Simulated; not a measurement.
# Er2Rh4, PBE: a self-consistent calculation at fixed positions

Program: an electronic-structure code (development build), plane waves with its own PAW datasets. The cell is a known structure type with other elements put in, at an estimated volume. It was generated, and needn't be a real material.

## Input

Lengths are in Å, energies in eV and positions fractional. Keys for the starting density, mixing and convergence are left out.

```yaml
crystal:
  lattice:
    - [0.0, 3.856975, 3.856975]
    - [3.856975, 0.0, 3.856975]
    - [3.856975, 3.856975, 0.0]
  atoms:
    - { symbol: Er, position: [0.125, 0.125, 0.125] }
    - { symbol: Er, position: [0.875, 0.875, 0.875] }
    - { symbol: Rh, position: [0.5, 0.5, 0.5] }
    - { symbol: Rh, position: [0.0, 0.5, 0.5] }
    - { symbol: Rh, position: [0.5, 0.5, 0.0] }
    - { symbol: Rh, position: [0.5, 0.0, 0.5] }
kpoints:
  mp_grid: { grid: [4, 4, 4], shift: [0.0, 0.0, 0.0] }
magnetization:
  spin_polarized: false
scf:
  occupations: { method: fermi_dirac, width: 0.0121 }
  lower_state_search: "off"
hamiltonian:
  pseudopotentials: { kind: paw }
  xc: pbe
basis:
  ecutwfc: 420
```

## Result

- Free energy: -49786.2405 eV per cell, -8297.7067 eV per atom (its zero depends on the PAW datasets)
- Energy extrapolated to zero smearing: -49786.2177 eV per cell
- Valence electrons: 112
- k-points at the start of the run: 8
- Spin: not polarised

Electrons near each atom are the smooth valence density's integral over a sphere (radii in Å: Er 1.40, Rh 1.40). The spheres may overlap, only waves up to 11 Å⁻¹ are summed, and the values aren't ionic charges.

| Atom | Electrons |
|---|---|
| Er 1 | 20.00 |
| Er 2 | 20.00 |
| Rh 3 | 16.20 |
| Rh 4 | 16.20 |
| Rh 5 | 16.20 |
| Rh 6 | 16.20 |

Long-wave Fourier components of the smooth valence density, as its integral over the cell times exp(-iG·r), in electrons:

| h k l | d, Å | Re | Im |
|---|---|---|---|
| 0 0 1 | 4.454 | -2.21 | 0.00 |
| 0 1 0 | 4.454 | -2.21 | 0.00 |
| 1 0 0 | 4.454 | -2.21 | 0.00 |
| 1 1 1 | 4.454 | 2.21 | 0.00 |
| 0 1 -1 | 2.727 | 27.1 | 0.00 |
| 1 0 -1 | 2.727 | 27.1 | 0.00 |
| 1 1 2 | 2.727 | -27.1 | 0.00 |
| 1 2 1 | 2.727 | -27.1 | 0.00 |
| 1 -1 0 | 2.727 | 27.1 | 0.00 |
| 2 1 1 | 2.727 | -27.1 | 0.00 |
| 0 1 2 | 2.326 | -33.4 | 0.00 |
| 0 2 1 | 2.326 | -33.4 | 0.00 |
| 1 0 2 | 2.326 | -33.4 | 0.00 |
| 1 1 -1 | 2.326 | 33.4 | 0.00 |

This state isn't known to be the ground state.
